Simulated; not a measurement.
# Li2V2O4, PBE +U with spin-orbit coupling: a self-consistent calculation at fixed positions

Program: an electronic-structure code (development build), plane waves with its own PAW datasets. The cell is a known structure type with other elements put in, then strained and with its atoms displaced. It was generated, and needn't be a real material.

## Input

Lengths are in Å, energies in eV and positions fractional. Keys for the starting density, mixing and convergence are left out.

```yaml
crystal:
  lattice:
    - [1.500122, 2.470117, -0.017707]
    - [-1.500493, 2.470331, 0.011436]
    - [-0.104353, -0.012964, 9.991608]
  atoms:
    - { symbol: Li, position: [0.994641, 0.997664, 0.999236] }
    - { symbol: Li, position: [0.999378, 0.927545, 0.507835] }
    - { symbol: V, position: [0.265468, 0.335012, 0.744526], spin: 2, spin_axis: [0.51907, 0.85471, -0.00613] }
    - { symbol: V, position: [0.707114, 0.639247, 0.253036], spin: 2, spin_axis: [0.51907, 0.85471, -0.00613] }
    - { symbol: O, position: [0.296198, 0.305672, 0.130338] }
    - { symbol: O, position: [0.679443, 0.70472, 0.633798] }
    - { symbol: O, position: [0.289225, 0.3345, 0.372378] }
    - { symbol: O, position: [0.687553, 0.618723, 0.874909] }
kpoints:
  mp_grid: { grid: [7, 7, 2], shift: [0.5, 0.0, 0.0] }
magnetization:
  noncollinear: true
  spin_orbit: true
scf:
  occupations: { method: fermi_dirac, width: 0.044 }
hamiltonian:
  pseudopotentials: { kind: paw_fr }
  xc: pbe
  hubbard:
    projectors: all-electron-ortho-atomic
    sites: [{ species: V, l: d, u_eff: 3.16 }]
basis:
  ecutwfc: 420
```

## Result

- Free energy: -8505.6643 eV per cell, -1063.2080 eV per atom (its zero depends on the PAW datasets)
- Energy extrapolated to zero smearing: -8505.6643 eV per cell
- Valence electrons: 56
- k-points at the start of the run: 98
- Spin: spinor wavefunctions
- Total spin moment of the cell: about (2.1, 3.4, 0.0) μB

Electrons near each atom are the smooth valence density's integral over a sphere (radii in Å: Li 1.40, V 1.40, O 0.95). The spheres may overlap, only waves up to 11 Å⁻¹ are summed, and the values aren't ionic charges. The spin moments are the program's own, under a smooth weight round each atom that overlaps its neighbours', so an atom can show some of a neighbour's spin and they needn't add up to the total.

| Atom | Electrons | Spin moment (x, y, z), μB |
|---|---|---|
| Li 1 | 3.41 | 0.00, 0.00, 0.00 |
| Li 2 | 3.54 | 0.01, 0.01, 0.00 |
| V 3 | 12.75 | 0.89, 1.46, -0.01 |
| V 4 | 12.68 | 0.91, 1.45, -0.01 |
| O 5 | 5.72 | 0.09, 0.15, 0.00 |
| O 6 | 5.80 | 0.13, 0.22, 0.00 |
| O 7 | 5.74 | 0.11, 0.17, 0.00 |
| O 8 | 5.70 | 0.07, 0.12, 0.00 |

Eigenvalues of the Hubbard occupation matrices (spin and orbital together):

- V 3 3d: 0.07 0.10 0.14 0.16 0.21 0.23 0.24 0.28 0.95 0.98
- V 4 3d: 0.07 0.10 0.14 0.16 0.21 0.23 0.24 0.28 0.96 0.98

Long-wave Fourier components of the smooth valence density, as its integral over the cell times exp(-iG·r), in electrons:

| h k l | d, Å | Re | Im |
|---|---|---|---|
| 0 0 1 | 9.990 | -0.47 | 0.15 |
| 0 0 2 | 4.995 | -17.6 | -0.46 |
| 0 0 3 | 3.330 | 1.77 | 0.25 |
| 0 1 0 | 2.565 | -12.7 | -0.55 |
| 1 0 0 | 2.564 | -4.62 | -0.57 |
| 0 0 4 | 2.498 | 2.12 | 1.26 |
| 1 0 -1 | 2.495 | -3.29 | -0.07 |
| 0 1 1 | 2.494 | 1.34 | -0.88 |
| 0 1 -1 | 2.475 | -2.21 | -2.03 |
| 1 0 1 | 2.473 | 3.34 | 0.92 |
| 1 1 0 | 2.470 | -16.8 | -2.00 |
| 1 1 -1 | 2.399 | 3.14 | -1.39 |
| 1 1 1 | 2.397 | -0.67 | -2.31 |
| 1 0 -2 | 2.299 | 6.69 | 0.09 |

This state isn't known to be the ground state.
